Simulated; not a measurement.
# SeTm, a composed functional: a self-consistent calculation at fixed positions

Program: an electronic-structure code (development build), plane waves with its own PAW datasets. The cell is a known structure type with other elements put in, at an estimated volume. It was generated, and needn't be a real material.

## Input

Lengths are in Å, energies in eV and positions fractional. Keys for the starting density, mixing and convergence are left out.

```yaml
crystal:
  lattice:
    - [0.0, 2.797985, 2.797985]
    - [2.797985, 0.0, 2.797985]
    - [2.797985, 2.797985, 0.0]
  atoms:
    - { symbol: Se, position: [0.5, 0.5, 0.5] }
    - { symbol: Tm, position: [0.0, 0.0, 0.0] }
kpoints:
  mp_grid: { grid: [6, 6, 6], shift: [0.0, 0.0, 0.0] }
magnetization:
  spin_polarized: false
scf:
  occupations: { method: cold, width: 0.1691 }
  lower_state_search: "off"
hamiltonian:
  pseudopotentials: { kind: paw }
  xc:
    exchange: { pbe: { weight: 1.0, kappa: 0.747, mu: 0.2251 } }
    correlation: lyp
basis:
  ecutwfc: 420
```

## Result

- Free energy: -18380.9100 eV per cell, -9190.4550 eV per atom (its zero depends on the PAW datasets)
- Energy extrapolated to zero smearing: -18380.9582 eV per cell
- Valence electrons: 39
- k-points at the start of the run: 16
- Spin: not polarised

Electrons near each atom are the smooth valence density's integral over a sphere (radii in Å: Se 1.40, Tm 1.40). The spheres may overlap, only waves up to 11 Å⁻¹ are summed, and the values aren't ionic charges.

| Atom | Electrons |
|---|---|
| Se 1 | 15.27 |
| Tm 2 | 20.95 |

Long-wave Fourier components of the smooth valence density, as its integral over the cell times exp(-iG·r), in electrons:

| h k l | d, Å | Re | Im |
|---|---|---|---|
| 0 0 1 | 3.231 | 4.99 | 0.00 |
| 0 1 0 | 3.231 | 4.99 | 0.00 |
| 1 0 0 | 3.231 | 4.99 | 0.00 |
| 1 1 1 | 3.231 | 4.99 | 0.00 |
| 0 1 1 | 2.798 | 25.7 | 0.00 |
| 1 0 1 | 2.798 | 25.7 | 0.00 |
| 1 1 0 | 2.798 | 25.7 | 0.00 |
| 0 1 -1 | 1.978 | 19.2 | 0.00 |
| 1 0 -1 | 1.978 | 19.2 | 0.00 |
| 1 1 2 | 1.978 | 19.2 | 0.00 |
| 1 2 1 | 1.978 | 19.2 | 0.00 |
| 1 -1 0 | 1.978 | 19.2 | 0.00 |
| 2 1 1 | 1.978 | 19.2 | 0.00 |
| 0 1 2 | 1.687 | 3.22 | 0.00 |

This state isn't known to be the ground state.
